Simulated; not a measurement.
# V2Zr2Si, PBE: a self-consistent calculation at fixed positions

Program: an electronic-structure code (development build), plane waves with its own PAW datasets. The cell is a crystal's, with a point defect. It was generated, and needn't be a real material.

## Input

Lengths are in Å, energies in eV and positions fractional. Keys for the starting density, mixing and convergence are left out.

```yaml
crystal:
  lattice:
    - [3.615186, -0.032215, -0.00101]
    - [-0.032215, 3.517599, 0.074942]
    - [-0.001972, 0.146275, 7.242209]
  atoms:
    - { symbol: V, position: [0.013046, 0.015131, 0.001211] }
    - { symbol: V, position: [0.531603, 0.51101, 0.993912] }
    - { symbol: Zr, position: [0.472222, 0.984697, 0.6412] }
    - { symbol: Zr, position: [0.006301, 0.491715, 0.353842] }
    - { symbol: Si, position: [0.981341, 0.508989, 0.744897] }
kpoints:
  mp_grid: { grid: [5, 5, 3], shift: [0.5, 0.0, 0.5] }
magnetization:
  spin_polarized: false
scf:
  occupations: { method: fermi_dirac, width: 0.1103 }
  lower_state_search: "off"
hamiltonian:
  pseudopotentials: { kind: paw }
  xc: pbe
basis:
  ecutwfc: 420
```

## Result

- Free energy: -14828.7393 eV per cell, -2965.7479 eV per atom (its zero depends on the PAW datasets)
- Energy extrapolated to zero smearing: -14828.6219 eV per cell
- Valence electrons: 54
- k-points at the start of the run: 38
- Spin: not polarised

Electrons near each atom are the smooth valence density's integral over a sphere (radii in Å: V 1.40, Zr 1.40, Si 1.40). The spheres may overlap, only waves up to 11 Å⁻¹ are summed, and the values aren't ionic charges.

| Atom | Electrons |
|---|---|
| V 1 | 12.39 |
| V 2 | 12.40 |
| Zr 3 | 10.23 |
| Zr 4 | 9.91 |
| Si 5 | 3.93 |

Long-wave Fourier components of the smooth valence density, as its integral over the cell times exp(-iG·r), in electrons:

| h k l | d, Å | Re | Im |
|---|---|---|---|
| 0 0 1 | 7.237 | 10.8 | 3.49 |
| 0 0 2 | 3.619 | 13.8 | 0.31 |
| 1 0 0 | 3.615 | 1.93 | -0.21 |
| 0 1 0 | 3.515 | -1.64 | 0.17 |
| 1 0 1 | 3.234 | 0.66 | -7.15 |
| 1 0 -1 | 3.234 | -0.24 | 11.0 |
| 0 1 1 | 3.215 | -0.96 | 7.80 |
| 0 1 -1 | 3.111 | 0.73 | -8.40 |
| 0 1 2 | 2.575 | 1.46 | -10.2 |
| 1 0 2 | 2.557 | -1.40 | 9.50 |
| 1 0 -2 | 2.557 | 0.12 | -7.48 |
| 1 -1 0 | 2.543 | 4.38 | -0.89 |
| 1 1 0 | 2.498 | 4.25 | -4.48 |
| 0 1 -2 | 2.471 | 0.03 | 9.10 |

This state isn't known to be the ground state.
